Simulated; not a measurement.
# ScC4O4, a composed functional: a self-consistent calculation at fixed positions

Program: an electronic-structure code (development build), plane waves with its own PAW datasets. The system is an isolated atom, molecule or cluster in a periodic box.

## Input

Lengths are in Å, energies in eV and positions fractional. Keys for the starting density, mixing and convergence are left out.

```yaml
crystal:
  lattice:
    - [12.7532, 0.0, 0.0]
    - [0.0, 12.7532, 0.0]
    - [0.0, 0.0, 12.7532]
  atoms:
    - { symbol: Sc, position: [0.5, 0.5, 0.5] }
    - { symbol: C, position: [0.602809921, 0.602809921, 0.602809921] }
    - { symbol: O, position: [0.654871585, 0.654871585, 0.654871585] }
    - { symbol: C, position: [0.602809921, 0.397190079, 0.397190079] }
    - { symbol: O, position: [0.654871585, 0.345128415, 0.345128415] }
    - { symbol: C, position: [0.397190079, 0.602809921, 0.397190079] }
    - { symbol: O, position: [0.345128415, 0.654871585, 0.345128415] }
    - { symbol: C, position: [0.397190079, 0.397190079, 0.602809921] }
    - { symbol: O, position: [0.345128415, 0.345128415, 0.654871585] }
kpoints:
  mp_grid: { grid: [1, 1, 1], shift: [0.0, 0.0, 0.0] }
magnetization:
  spin_polarized: false
scf:
  occupations: { method: fermi_dirac }
  lower_state_search: "off"
hamiltonian:
  pseudopotentials: { kind: paw }
  xc: { exchange: r2scan, correlation: pbe }
total_charge: 1
basis:
  ecutwfc: 500
```

## Result

- Free energy: -5409.8012 eV per cell, -601.0890 eV per atom (its zero depends on the PAW datasets)
- Energy extrapolated to zero smearing: -5409.6593 eV per cell
- Valence electrons: 50
- k-points at the start of the run: 1
- Spin: not polarised

Electrons near each atom are the smooth valence density's integral over a sphere (radii in Å: Sc 1.40, C 1.06, O 0.95). The spheres may overlap, only waves up to 11 Å⁻¹ are summed, and the values aren't ionic charges.

| Atom | Electrons |
|---|---|
| Sc 1 | 9.64 |
| C 2 | 4.75 |
| O 3 | 5.96 |
| C 4 | 4.75 |
| O 5 | 5.96 |
| C 6 | 4.75 |
| O 7 | 5.96 |
| C 8 | 4.75 |
| O 9 | 5.96 |

Long-wave Fourier components of the smooth valence density, as its integral over the cell times exp(-iG·r), in electrons:

| h k l | d, Å | Re | Im |
|---|---|---|---|
| 0 0 1 | 12.753 | -35.4 | 0.00 |
| 0 1 0 | 12.753 | -35.4 | 0.00 |
| 1 0 0 | 12.753 | -35.4 | 0.00 |
| 0 1 1 | 9.018 | 26.4 | 0.00 |
| 0 1 -1 | 9.018 | 26.4 | 0.00 |
| 1 0 1 | 9.018 | 26.4 | 0.00 |
| 1 0 -1 | 9.018 | 26.4 | 0.00 |
| 1 1 0 | 9.018 | 26.4 | 0.00 |
| 1 -1 0 | 9.018 | 26.4 | 0.00 |
| 1 1 1 | 7.363 | -20.8 | -15.9 |
| 1 1 -1 | 7.363 | -20.8 | 15.9 |
| 1 -1 1 | 7.363 | -20.8 | 15.9 |
| 1 -1 -1 | 7.363 | -20.8 | -15.9 |
| 0 0 2 | 6.377 | 4.88 | 0.00 |

This state isn't known to be the ground state.
